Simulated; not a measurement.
# Ir, a composed functional: a self-consistent calculation at fixed positions

Program: an electronic-structure code (development build), plane waves with its own PAW datasets. The cell matches entry 1534947 of the Crystallography Open Database, at 1.025 times its volume per atom.

## Input

Lengths are in Å, energies in eV and positions fractional. Keys for the starting density, mixing and convergence are left out.

```yaml
crystal:
  lattice:
    - [0.0, 1.96610181, 1.96610181]
    - [1.96610181, 0.0, 1.96610181]
    - [1.96610181, 1.96610181, 0.0]
  atoms:
    - { symbol: Ir, position: [0.0, 0.0, 0.0] }
kpoints:
  mp_grid: { grid: [5, 5, 5], shift: [0, 0, 0] }
magnetization:
  spin_polarized: false
scf:
  occupations: { method: fermi_dirac }
hamiltonian:
  pseudopotentials: { kind: paw }
  xc:
    exchange: pbe
    correlation: pbe
    exx: { coeff: 0.191, omega: 0.333 }
basis:
  ecutwfc: 420
```

## Result

The hybrid ran on the mesh above. Its free energy and density were then corrected to a 8×8×8 mesh, by adding the change that a PBE run showed between the two meshes.

- Free energy: -11936.4486 eV per cell, -11936.4486 eV per atom (its zero depends on the PAW datasets)
- Valence electrons: 17
- k-points at the start of the run: 10
- Spin: not polarised

Electrons near each atom are the smooth valence density's integral over a sphere (radii in Å: Ir 1.40). The spheres may overlap, only waves up to 11 Å⁻¹ are summed, and the values aren't ionic charges.

| Atom | Electrons |
|---|---|
| Ir 1 | 16.00 |

Long-wave Fourier components of the smooth valence density, as its integral over the cell times exp(-iG·r), in electrons:

| h k l | d, Å | Re | Im |
|---|---|---|---|
| 0 0 1 | 2.270 | 6.96 | 0.00 |
| 0 1 0 | 2.270 | 6.96 | 0.00 |
| 1 0 0 | 2.270 | 6.96 | 0.00 |
| 1 1 1 | 2.270 | 6.96 | 0.00 |
| 0 1 1 | 1.966 | 5.49 | 0.00 |
| 1 0 1 | 1.966 | 5.49 | 0.00 |
| 1 1 0 | 1.966 | 5.49 | 0.00 |
| 0 1 -1 | 1.390 | 2.27 | 0.00 |
| 1 0 -1 | 1.390 | 2.27 | 0.00 |
| 1 1 2 | 1.390 | 2.27 | 0.00 |
| 1 2 1 | 1.390 | 2.27 | 0.00 |
| 1 -1 0 | 1.390 | 2.27 | 0.00 |
| 2 1 1 | 1.390 | 2.27 | 0.00 |
| 0 1 2 | 1.186 | 1.16 | 0.00 |

This state isn't known to be the ground state.
